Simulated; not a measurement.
# Na2Cr2S4, a composed functional: a self-consistent calculation at fixed positions

Program: an electronic-structure code (development build), plane waves with its own PAW datasets. The cell is strained, with displaced atoms. It was generated, and needn't be a real material.

## Input

Lengths are in Å, energies in eV and positions fractional. Keys for the starting density, mixing and convergence are left out.

```yaml
crystal:
  lattice:
    - [5.328779, 3.082633, 0.003623]
    - [-1.773515, 3.07788, 0.001478]
    - [1.77822, 1.031799, 6.487993]
  atoms:
    - { symbol: Na, position: [0.044388, 0.5032, 0.474337] }
    - { symbol: Na, position: [0.500212, 0.954525, 0.496914] }
    - { symbol: Cr, position: [0.003012, 0.03447, 0.016982] }
    - { symbol: Cr, position: [0.471437, 0.511184, 0.00309] }
    - { symbol: S, position: [0.240373, 0.519137, 0.793469] }
    - { symbol: S, position: [0.728009, 0.003615, 0.781861] }
    - { symbol: S, position: [0.272661, 0.016553, 0.19814] }
    - { symbol: S, position: [0.778533, 0.536145, 0.180787] }
kpoints:
  mp_grid: { grid: [3, 5, 3], shift: [0.0, 0.5, 0.5] }
magnetization:
  spin_polarized: false
scf:
  occupations: { method: gaussian, width: 0.0256 }
  lower_state_search: "off"
hamiltonian:
  pseudopotentials: { kind: paw }
  xc:
    exchange: { pbe: { weight: 1.0, kappa: 1.049, mu: 0.2006 } }
    correlation: lda
basis:
  ecutwfc: 420
```

## Result

- Free energy: -13461.6526 eV per cell, -1682.7066 eV per atom (its zero depends on the PAW datasets)
- Energy extrapolated to zero smearing: -13461.6483 eV per cell
- Valence electrons: 70
- k-points at the start of the run: 23
- Spin: not polarised

Electrons near each atom are the smooth valence density's integral over a sphere (radii in Å: Na 1.40, Cr 1.40, S 1.32). The spheres may overlap, only waves up to 11 Å⁻¹ are summed, and the values aren't ionic charges.

| Atom | Electrons |
|---|---|
| Na 1 | 8.33 |
| Na 2 | 8.34 |
| Cr 3 | 13.43 |
| Cr 4 | 13.44 |
| S 5 | 5.47 |
| S 6 | 5.34 |
| S 7 | 5.59 |
| S 8 | 5.50 |

Long-wave Fourier components of the smooth valence density, as the integral over the cell of the density times exp(-iG·r), in electrons:

| h k l | d, Å | Re | Im |
|---|---|---|---|
| 0 0 1 | 6.487 | 15.1 | -2.56 |
| 1 0 0 | 5.867 | -0.31 | -4.65 |
| 1 0 1 | 5.205 | -0.08 | -2.73 |
| 1 0 -1 | 3.815 | 1.16 | 2.26 |
| 0 1 0 | 3.552 | -0.38 | 1.40 |
| 1 0 2 | 3.292 | 0.94 | -3.55 |
| 0 0 2 | 3.243 | 22.8 | -1.44 |
| 0 1 1 | 3.117 | -0.65 | -3.14 |
| 0 1 -1 | 3.115 | -0.43 | -3.21 |
| 2 0 1 | 3.041 | 4.95 | 4.35 |
| 1 1 0 | 3.041 | 3.91 | -0.82 |
| 1 -1 0 | 3.037 | 4.69 | 7.76 |
| 1 1 1 | 2.937 | 20.5 | -0.42 |
| 2 0 0 | 2.934 | 20.1 | 0.05 |

This state isn't known to be the ground state. Spin polarisation was switched off, and a magnetic state may lie much lower.
